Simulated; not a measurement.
# Zn6Ge3La2P, r2SCAN: a self-consistent calculation at fixed positions

Program: an electronic-structure code (development build), plane waves with its own PAW datasets. The cell is a crystal's, with a point defect. It was generated, and needn't be a real material.

## Input

Lengths are in Å, energies in eV and positions fractional. Keys for the starting density, mixing and convergence are left out.

```yaml
crystal:
  lattice:
    - [7.828492, 0.003139, -0.040352]
    - [-3.911528, 6.791802, -0.015388]
    - [-0.021721, -0.022106, 4.204967]
  atoms:
    - { symbol: Zn, position: [0.172045, 0.995251, 0.998521] }
    - { symbol: Zn, position: [0.820297, 0.809309, 0.040989] }
    - { symbol: Zn, position: [0.005362, 0.195348, 0.974381] }
    - { symbol: Ge, position: [0.36521, 0.999905, 0.494183] }
    - { symbol: Ge, position: [0.59247, 0.584299, 0.528261] }
    - { symbol: Ge, position: [0.978364, 0.374677, 0.542693] }
    - { symbol: La, position: [0.34422, 0.682926, 0.020649] }
    - { symbol: La, position: [0.644938, 0.340277, 0.980528] }
    - { symbol: Zn, position: [0.704644, 0.013627, 0.504068] }
    - { symbol: Zn, position: [0.274439, 0.271647, 0.561209] }
    - { symbol: Zn, position: [0.97164, 0.687356, 0.503636] }
    - { symbol: P, position: [0.063263, 0.030655, 0.564023] }
kpoints:
  mp_grid: { grid: [3, 3, 4], shift: [0.5, 0.5, 0.5] }
magnetization:
  spin_polarized: false
scf:
  occupations: { method: fermi_dirac }
  lower_state_search: "off"
hamiltonian:
  pseudopotentials: { kind: paw }
  xc: r2scan
total_charge: 1
basis:
  ecutwfc: 500
```

## Result

- Free energy: -46162.2413 eV per cell, -3846.8534 eV per atom (its zero depends on the PAW datasets)
- Energy extrapolated to zero smearing: -46162.1758 eV per cell
- Valence electrons: 140
- k-points at the start of the run: 18
- Spin: not polarised

Electrons near each atom are the smooth valence density's integral over a sphere (radii in Å: Zn 1.40, Ge 1.40, La 1.40, P 1.39). The spheres may overlap, only waves up to 11 Å⁻¹ are summed, and the values aren't ionic charges.

| Atom | Electrons |
|---|---|
| Zn 1 | 11.87 |
| Zn 2 | 11.30 |
| Zn 3 | 11.52 |
| Ge 4 | 13.15 |
| Ge 5 | 13.03 |
| Ge 6 | 13.04 |
| La 7 | 8.12 |
| La 8 | 8.18 |
| Zn 9 | 11.17 |
| Zn 10 | 12.15 |
| Zn 11 | 11.32 |
| P 12 | 5.79 |

Long-wave Fourier components of the smooth valence density, as its integral over the cell times exp(-iG·r), in electrons:

| h k l | d, Å | Re | Im |
|---|---|---|---|
| 0 1 0 | 6.793 | 12.5 | -4.25 |
| 1 0 0 | 6.785 | 14.0 | -1.20 |
| 1 -1 0 | 6.781 | 15.2 | -5.21 |
| 0 0 1 | 4.205 | -23.7 | 9.08 |
| 1 1 0 | 3.921 | -10.5 | -19.4 |
| 1 -2 0 | 3.919 | -15.2 | -10.3 |
| 2 -1 0 | 3.914 | -13.0 | 7.63 |
| 1 0 -1 | 3.597 | 6.64 | -3.35 |
| 0 1 -1 | 3.592 | 0.40 | 7.28 |
| 1 -1 -1 | 3.579 | 13.2 | -0.18 |
| 1 -1 1 | 3.567 | 9.35 | 4.93 |
| 0 1 1 | 3.558 | 18.9 | -0.26 |
| 1 0 1 | 3.551 | 12.7 | 1.57 |
| 0 2 0 | 3.397 | 1.60 | -3.32 |

This state isn't known to be the ground state.
